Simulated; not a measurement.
# HgSnCu2S4, LDA +U: a self-consistent calculation at fixed positions

Program: an electronic-structure code (development build), plane waves with its own PAW datasets. The cell is strained, with displaced atoms. It was generated, and needn't be a real material.

## Input

Lengths are in Å, energies in eV and positions fractional. Keys for the starting density, mixing and convergence are left out.

```yaml
crystal:
  lattice:
    - [0.03086, 5.516378, 0.082807]
    - [5.795721, 0.03086, -0.104834]
    - [3.01531, 2.693035, -5.483673]
  atoms:
    - { symbol: Hg, position: [0.009172, 0.049847, 0.996928] }
    - { symbol: Sn, position: [0.457333, 0.479667, 0.99966] }
    - { symbol: Cu, position: [0.262178, 0.741863, 0.497469], spin: 1, spin_axis: [-0.71723, -0.64944, -0.25262] }
    - { symbol: Cu, position: [0.800977, 0.307261, 0.455273], spin: 1, spin_axis: [0.41358, -0.734, -0.5387] }
    - { symbol: S, position: [0.587976, 0.57222, 0.287487] }
    - { symbol: S, position: [0.437259, 0.925464, 0.7045] }
    - { symbol: S, position: [0.081284, 0.07783, 0.303525] }
    - { symbol: S, position: [0.878456, 0.397274, 0.713448] }
kpoints:
  mp_grid: { grid: [4, 4, 4], shift: [0.0, 0.0, 0.0] }
magnetization:
  noncollinear: true
  spin_orbit: false
scf:
  occupations: { method: fermi_dirac, width: 0.0392 }
hamiltonian:
  pseudopotentials: { kind: paw }
  xc: lda
  hubbard:
    projectors: all-electron-ortho-atomic
    sites: [{ species: Cu, l: d, u_eff: 2.61 }]
basis:
  ecutwfc: 420
```

## Result

- Free energy: -35992.4377 eV per cell, -4499.0547 eV per atom (its zero depends on the PAW datasets)
- Energy extrapolated to zero smearing: -35992.4369 eV per cell
- Valence electrons: 96
- k-points at the start of the run: 64
- Spin: spinor wavefunctions, with every site's spin moment under 0.01 μB

Electrons near each atom are the smooth valence density's integral over a sphere (radii in Å: Hg 1.40, Sn 1.40, Cu 1.40, S 1.32). The spheres may overlap, only waves up to 11 Å⁻¹ are summed, and the values aren't ionic charges.

| Atom | Electrons |
|---|---|
| Hg 1 | 18.67 |
| Sn 2 | 12.20 |
| Cu 3 | 18.60 |
| Cu 4 | 19.00 |
| S 5 | 5.37 |
| S 6 | 5.22 |
| S 7 | 5.44 |
| S 8 | 5.39 |

Eigenvalues of the Hubbard occupation matrices (spin and orbital together):

- Cu 3 3d: 0.97 0.97 0.98 0.98 0.99 0.99 0.99 0.99 0.99 0.99
- Cu 4 3d: 0.96 0.96 0.97 0.97 0.98 0.98 0.99 0.99 0.99 0.99

Long-wave Fourier components of the smooth valence density, as its integral over the cell times exp(-iG·r), in electrons:

| h k l | d, Å | Re | Im |
|---|---|---|---|
| 0 0 1 | 5.468 | -10.6 | -4.63 |
| 0 1 1 | 5.199 | 7.41 | -5.42 |
| 0 1 0 | 5.042 | -1.69 | -6.19 |
| 1 0 0 | 4.984 | 9.11 | -3.14 |
| 1 0 1 | 4.865 | 5.20 | -4.31 |
| 1 1 1 | 4.018 | -7.93 | 1.69 |
| 1 -1 0 | 3.971 | -7.94 | 5.97 |
| 1 -1 -1 | 3.287 | 51.4 | 10.2 |
| 1 1 2 | 3.243 | 50.0 | 8.91 |
| 1 1 0 | 3.232 | 47.7 | -21.4 |
| 1 -1 1 | 3.143 | 49.3 | -2.92 |
| 0 1 2 | 3.138 | 6.29 | -3.94 |
| 1 0 -1 | 3.084 | -1.50 | -0.15 |
| 0 1 -1 | 3.035 | 12.4 | -8.21 |

This state isn't known to be the ground state.
